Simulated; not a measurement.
# Cs2H4Zn, r2SCANh: a self-consistent calculation at fixed positions

Program: an electronic-structure code (development build), plane waves with its own PAW datasets. The cell is a known structure type with other elements put in, then strained and with its atoms displaced. It was generated, and needn't be a real material.

## Input

Lengths are in Å, energies in eV and positions fractional. Keys for the starting density, mixing and convergence are left out.

```yaml
crystal:
  lattice:
    - [-0.030594, 4.189534, -0.08385]
    - [4.311067, -0.030594, -0.023015]
    - [2.179522, 2.2226, -7.409572]
  atoms:
    - { symbol: Cs, position: [0.373831, 0.36239, 0.283649] }
    - { symbol: Cs, position: [0.649518, 0.611194, 0.730918] }
    - { symbol: H, position: [0.495793, 0.000699, 0.99782] }
    - { symbol: H, position: [0.97189, 0.507078, 0.002223] }
    - { symbol: Zn, position: [0.988597, 0.029128, 0.990717] }
    - { symbol: H, position: [0.122282, 0.130257, 0.725778] }
    - { symbol: H, position: [0.862122, 0.879362, 0.264182] }
kpoints:
  mp_grid: { grid: [3, 3, 2], shift: [0, 0, 0] }
magnetization:
  spin_polarized: false
scf:
  occupations: { method: fermi_dirac }
hamiltonian:
  pseudopotentials: { kind: paw }
  xc: r2scanh
basis:
  ecutwfc: 500
```

## Result

The hybrid ran on the mesh above. Its free energy and density were then corrected to a 5×5×3 mesh, by adding the change that an r2SCAN run showed between the two meshes.

- Free energy: -14761.6938 eV per cell, -2108.8134 eV per atom (its zero depends on the PAW datasets)
- Valence electrons: 34
- k-points at the start of the run: 10
- Spin: not polarised

Electrons near each atom are the smooth valence density's integral over a sphere (radii in Å: Cs 1.40, H 0.66, Zn 1.40). The spheres may overlap, only waves up to 11 Å⁻¹ are summed, and the values aren't ionic charges.

| Atom | Electrons |
|---|---|
| Cs 1 | 6.71 |
| Cs 2 | 6.71 |
| H 3 | 0.62 |
| H 4 | 0.62 |
| Zn 5 | 11.01 |
| H 6 | 0.62 |
| H 7 | 0.62 |

Long-wave Fourier components of the smooth valence density, as its integral over the cell times exp(-iG·r), in electrons:

| h k l | d, Å | Re | Im |
|---|---|---|---|
| 0 0 1 | 7.351 | 10.6 | 0.74 |
| 0 1 1 | 4.149 | 5.19 | -1.37 |
| 0 1 0 | 4.124 | 4.03 | -2.33 |
| 1 0 1 | 4.069 | 4.67 | 2.18 |
| 1 0 0 | 3.985 | 4.81 | 1.33 |
| 0 0 2 | 3.676 | 1.16 | 1.71 |
| 0 1 2 | 3.255 | 13.5 | -0.62 |
| 1 0 2 | 3.247 | 13.1 | 0.60 |
| 0 1 -1 | 3.219 | 12.6 | -1.29 |
| 1 0 -1 | 3.123 | 12.8 | 0.09 |
| 1 -1 0 | 3.026 | 14.2 | 1.15 |
| 1 1 1 | 2.981 | 14.3 | -0.70 |
| 1 -1 1 | 2.819 | 5.63 | 2.42 |
| 1 1 2 | 2.798 | 4.97 | 0.01 |

This state isn't known to be the ground state.
